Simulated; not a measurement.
# Mo2Zn2O8, r2SCAN: a self-consistent calculation at fixed positions

Program: an electronic-structure code (development build), plane waves with its own PAW datasets. The cell is strained, with displaced atoms. It was generated, and needn't be a real material.

## Input

Lengths are in Å, energies in eV and positions fractional. Keys for the starting density, mixing and convergence are left out.

```yaml
crystal:
  lattice:
    - [4.673742, -0.006241, 0.046279]
    - [-0.007622, 5.745808, 0.02559]
    - [0.021786, 0.02187, 4.946604]
  atoms:
    - { symbol: Mo, position: [8.0e-06, 0.813533, 0.25816] }
    - { symbol: Mo, position: [0.013819, 0.189871, 0.752519] }
    - { symbol: Zn, position: [0.50577, 0.690097, 0.757947] }
    - { symbol: Zn, position: [0.499165, 0.313264, 0.250353] }
    - { symbol: O, position: [0.247206, 0.630054, 0.40428] }
    - { symbol: O, position: [0.742177, 0.640953, 0.090041] }
    - { symbol: O, position: [0.739271, 0.379809, 0.594248] }
    - { symbol: O, position: [0.267111, 0.395515, 0.917512] }
    - { symbol: O, position: [0.779982, 0.90854, 0.555594] }
    - { symbol: O, position: [0.219002, 0.902798, 0.93271] }
    - { symbol: O, position: [0.197852, 0.119337, 0.444375] }
    - { symbol: O, position: [0.793945, 0.102561, 0.054694] }
kpoints:
  mp_grid: { grid: [4, 3, 4], shift: [0.0, 0.5, 0.0] }
magnetization:
  spin_polarized: false
scf:
  occupations: { method: gaussian, width: 0.0125 }
  lower_state_search: "off"
hamiltonian:
  pseudopotentials: { kind: paw }
  xc: r2scan
basis:
  ecutwfc: 500
```

## Result

- Free energy: -21137.6742 eV per cell, -1761.4728 eV per atom (its zero depends on the PAW datasets)
- Energy extrapolated to zero smearing: -21137.6742 eV per cell
- Valence electrons: 100
- k-points at the start of the run: 26
- Spin: not polarised

Electrons near each atom are the smooth valence density's integral over a sphere (radii in Å: Mo 1.40, Zn 1.40, O 0.95). The spheres may overlap, only waves up to 11 Å⁻¹ are summed, and the values aren't ionic charges.

| Atom | Electrons |
|---|---|
| Mo 1 | 13.97 |
| Mo 2 | 13.76 |
| Zn 3 | 11.48 |
| Zn 4 | 11.37 |
| O 5 | 5.81 |
| O 6 | 5.78 |
| O 7 | 5.72 |
| O 8 | 5.73 |
| O 9 | 5.79 |
| O 10 | 5.78 |
| O 11 | 5.85 |
| O 12 | 5.80 |

Long-wave Fourier components of the smooth valence density, as the integral over the cell of the density times exp(-iG·r), in electrons:

| h k l | d, Å | Re | Im |
|---|---|---|---|
| 0 1 0 | 5.746 | 2.62 | 0.21 |
| 0 0 1 | 4.946 | 0.34 | 0.18 |
| 1 0 0 | 4.673 | 4.74 | -0.43 |
| 0 1 1 | 3.765 | 2.38 | 0.95 |
| 0 1 -1 | 3.732 | -3.17 | 0.63 |
| 1 -1 0 | 3.630 | 19.1 | 1.18 |
| 1 1 0 | 3.621 | 16.9 | 0.16 |
| 1 0 1 | 3.421 | -1.15 | -0.95 |
| 1 0 -1 | 3.373 | -1.62 | 0.41 |
| 1 1 1 | 2.945 | 27.9 | -0.76 |
| 1 -1 1 | 2.934 | -25.4 | 0.89 |
| 1 -1 -1 | 2.919 | 27.5 | 1.03 |
| 1 1 -1 | 2.898 | -28.7 | -0.13 |
| 0 2 0 | 2.873 | -17.0 | 0.01 |

This state isn't known to be the ground state.
